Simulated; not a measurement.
# Tb4Ge4Ir4, r2SCAN: a self-consistent calculation at fixed positions

Program: an electronic-structure code (development build), plane waves with its own PAW datasets. The cell is a known structure type with other elements put in, then strained and with its atoms displaced. It was generated, and needn't be a real material.

## Input

Lengths are in Å, energies in eV and positions fractional. Keys for the starting density, mixing and convergence are left out.

```yaml
crystal:
  lattice:
    - [7.048789, -0.004461, 0.011876]
    - [-0.002802, 4.357213, -0.009297]
    - [0.013399, -0.016698, 7.795767]
  atoms:
    - { symbol: Tb, position: [0.989315, 0.272787, 0.684936] }
    - { symbol: Tb, position: [0.510503, 0.765114, 0.172303] }
    - { symbol: Tb, position: [0.446637, 0.259833, 0.810637] }
    - { symbol: Tb, position: [0.043638, 0.777904, 0.304282] }
    - { symbol: Ge, position: [0.179204, 0.263191, 0.13303] }
    - { symbol: Ge, position: [0.292237, 0.723244, 0.600315] }
    - { symbol: Ge, position: [0.717204, 0.317964, 0.382095] }
    - { symbol: Ge, position: [0.787308, 0.758082, 0.898115] }
    - { symbol: Ir, position: [0.325912, 0.235157, 0.417666] }
    - { symbol: Ir, position: [0.163107, 0.724881, 0.929221] }
    - { symbol: Ir, position: [0.832428, 0.2302, 0.064799] }
    - { symbol: Ir, position: [0.637835, 0.772235, 0.549707] }
kpoints:
  mp_grid: { grid: [3, 4, 3], shift: [0.0, 0.5, 0.5] }
magnetization:
  spin_polarized: false
scf:
  occupations: { method: gaussian, width: 0.0341 }
  lower_state_search: standard
hamiltonian:
  pseudopotentials: { kind: paw }
  xc: r2scan
basis:
  ecutwfc: 500
```

## Result

- Free energy: -104821.1169 eV per cell, -8735.0931 eV per atom (its zero depends on the PAW datasets)
- Energy extrapolated to zero smearing: -104821.1141 eV per cell
- Valence electrons: 200
- k-points at the start of the run: 18
- Spin: not polarised

Electrons near each atom are the smooth valence density's integral over a sphere (radii in Å: Tb 1.40, Ge 1.40, Ir 1.40). The spheres may overlap, only waves up to 11 Å⁻¹ are summed, and the values aren't ionic charges.

| Atom | Electrons |
|---|---|
| Tb 1 | 16.79 |
| Tb 2 | 16.81 |
| Tb 3 | 16.81 |
| Tb 4 | 16.92 |
| Ge 5 | 13.38 |
| Ge 6 | 13.32 |
| Ge 7 | 13.14 |
| Ge 8 | 13.13 |
| Ir 9 | 16.06 |
| Ir 10 | 15.98 |
| Ir 11 | 16.06 |
| Ir 12 | 15.93 |

Long-wave Fourier components of the smooth valence density, as its integral over the cell times exp(-iG·r), in electrons:

| h k l | d, Å | Re | Im |
|---|---|---|---|
| 0 0 1 | 7.796 | 0.93 | -5.07 |
| 1 0 0 | 7.049 | 1.41 | -8.61 |
| 1 0 1 | 5.237 | 14.7 | 2.00 |
| 1 0 -1 | 5.220 | 12.6 | 4.86 |
| 0 1 0 | 4.357 | -3.50 | 0.74 |
| 0 0 2 | 3.898 | 1.12 | 0.83 |
| 0 1 -1 | 3.810 | -0.10 | 5.58 |
| 0 1 1 | 3.796 | 4.06 | -3.38 |
| 1 -1 0 | 3.708 | -0.53 | 7.62 |
| 1 1 0 | 3.704 | -1.16 | -4.60 |
| 2 0 0 | 3.524 | -7.89 | -3.38 |
| 1 0 2 | 3.416 | -8.25 | 8.20 |
| 1 0 -2 | 3.406 | -0.14 | 9.53 |
| 1 -1 1 | 3.356 | -5.72 | 3.37 |

This state isn't known to be the ground state.
